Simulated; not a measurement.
# ICu, PBEsol +U: a self-consistent calculation at fixed positions

Program: an electronic-structure code (development build), plane waves with its own PAW datasets. The cell is a known structure type with other elements put in, then strained and with its atoms displaced. It was generated, and needn't be a real material.

## Input

Lengths are in Å, energies in eV and positions fractional. Keys for the starting density, mixing and convergence are left out.

```yaml
crystal:
  lattice:
    - [0.037582, 2.96987, 3.069946]
    - [3.086829, 0.037382, 3.070145]
    - [3.051571, 2.934811, 0.072641]
  atoms:
    - { symbol: I, position: [0.470126, 0.476718, 0.470858] }
    - { symbol: Cu, position: [0.987106, 0.00951, 0.995037] }
kpoints:
  mp_grid: { grid: [5, 5, 5], shift: [0.0, 0.0, 0.5] }
magnetization:
  spin_polarized: false
scf:
  occupations: { method: gaussian, width: 0.0173 }
  lower_state_search: "off"
hamiltonian:
  pseudopotentials: { kind: paw }
  xc: pbesol
  hubbard: { projectors: atomic, sites: [{ species: Cu, l: d, u_eff: 6.82 }] }
basis:
  ecutwfc: 420
```

## Result

- Free energy: -14020.4737 eV per cell, -7010.2369 eV per atom (its zero depends on the PAW datasets)
- Energy extrapolated to zero smearing: -14020.4737 eV per cell
- Valence electrons: 36
- k-points at the start of the run: 63
- Spin: not polarised

Electrons near each atom are the smooth valence density's integral over a sphere (radii in Å: I 1.40, Cu 1.40). The spheres may overlap, only waves up to 11 Å⁻¹ are summed, and the values aren't ionic charges.

| Atom | Electrons |
|---|---|
| I 1 | 15.04 |
| Cu 2 | 18.10 |

Eigenvalues of the Hubbard occupation matrices (for one spin):

- Cu 2 3d: 0.99 1.00 1.00 1.00 1.00

Long-wave Fourier components of the smooth valence density, as its integral over the cell times exp(-iG·r), in electrons:

| h k l | d, Å | Re | Im |
|---|---|---|---|
| 1 1 1 | 3.526 | 5.58 | -4.88 |
| 1 0 0 | 3.470 | 4.29 | -0.87 |
| 0 1 0 | 3.466 | 4.23 | -2.58 |
| 0 0 1 | 3.415 | 4.36 | -1.57 |
| 0 1 1 | 3.050 | 24.3 | 2.86 |
| 1 1 0 | 3.032 | 24.2 | 3.62 |
| 1 0 1 | 2.933 | 23.5 | 5.17 |
| 1 2 1 | 2.176 | 17.9 | 4.33 |
| 2 1 1 | 2.134 | 17.3 | 6.14 |
| 1 0 -1 | 2.125 | 19.0 | 0.63 |
| 1 1 2 | 2.114 | 17.3 | 5.46 |
| 1 -1 0 | 2.114 | 18.8 | 1.97 |
| 0 1 -1 | 2.083 | 18.6 | -1.33 |
| 2 2 1 | 1.849 | 6.94 | -3.58 |

This state isn't known to be the ground state.
